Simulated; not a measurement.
# Cm2Si4, PBE: a self-consistent calculation at fixed positions

Program: an electronic-structure code (development build), plane waves with its own PAW datasets. The cell is strained, with displaced atoms. It was generated, and needn't be a real material.

## Input

Lengths are in Å, energies in eV and positions fractional. Keys for the starting density, mixing and convergence are left out.

```yaml
crystal:
  lattice:
    - [0.004156, 3.931816, -0.037216]
    - [3.932296, 0.004156, -0.013483]
    - [1.991565, 2.032407, -6.799118]
  atoms:
    - { symbol: Cm, position: [0.004815, 0.027921, 0.004602] }
    - { symbol: Cm, position: [0.738039, 0.215285, 0.502208] }
    - { symbol: Si, position: [0.400586, 0.412904, 0.150793] }
    - { symbol: Si, position: [0.152723, 0.631484, 0.678073] }
    - { symbol: Si, position: [0.34205, 0.845052, 0.31118] }
    - { symbol: Si, position: [0.590785, 0.603776, 0.849887] }
kpoints:
  mp_grid: { grid: [5, 5, 3], shift: [0.5, 0.0, 0.0] }
magnetization:
  spin_polarized: false
scf:
  occupations: { method: fermi_dirac }
  lower_state_search: "off"
hamiltonian:
  pseudopotentials: { kind: paw }
  xc: pbe
basis:
  ecutwfc: 420
```

## Result

- Free energy: -34926.5352 eV per cell, -5821.0892 eV per atom (its zero depends on the PAW datasets)
- Energy extrapolated to zero smearing: -34926.0051 eV per cell
- Valence electrons: 52
- k-points at the start of the run: 38
- Spin: not polarised

Electrons near each atom are the smooth valence density's integral over a sphere (radii in Å: Cm 1.40, Si 1.40). The spheres may overlap, only waves up to 11 Å⁻¹ are summed, and the values aren't ionic charges.

| Atom | Electrons |
|---|---|
| Cm 1 | 15.69 |
| Cm 2 | 15.56 |
| Si 3 | 4.10 |
| Si 4 | 3.72 |
| Si 5 | 3.79 |
| Si 6 | 4.03 |

Long-wave Fourier components of the smooth valence density, as its integral over the cell times exp(-iG·r), in electrons:

| h k l | d, Å | Re | Im |
|---|---|---|---|
| 0 0 1 | 6.773 | 1.16 | -0.33 |
| 1 0 1 | 3.795 | 8.95 | -9.52 |
| 0 1 1 | 3.783 | 6.07 | 6.12 |
| 0 1 0 | 3.769 | 11.0 | -10.6 |
| 1 0 0 | 3.756 | 7.96 | 8.32 |
| 0 0 2 | 3.386 | 18.6 | -1.08 |
| 1 0 2 | 2.993 | 8.34 | 8.98 |
| 0 1 2 | 2.975 | 10.4 | -11.7 |
| 0 1 -1 | 2.955 | 6.98 | 8.31 |
| 1 0 -1 | 2.938 | 10.1 | -9.73 |
| 1 1 1 | 2.783 | 0.12 | -4.79 |
| 1 -1 0 | 2.777 | 0.06 | 2.77 |
| 1 1 2 | 2.591 | 17.2 | 0.08 |
| 1 -1 1 | 2.578 | 17.0 | -0.27 |

This state isn't known to be the ground state.
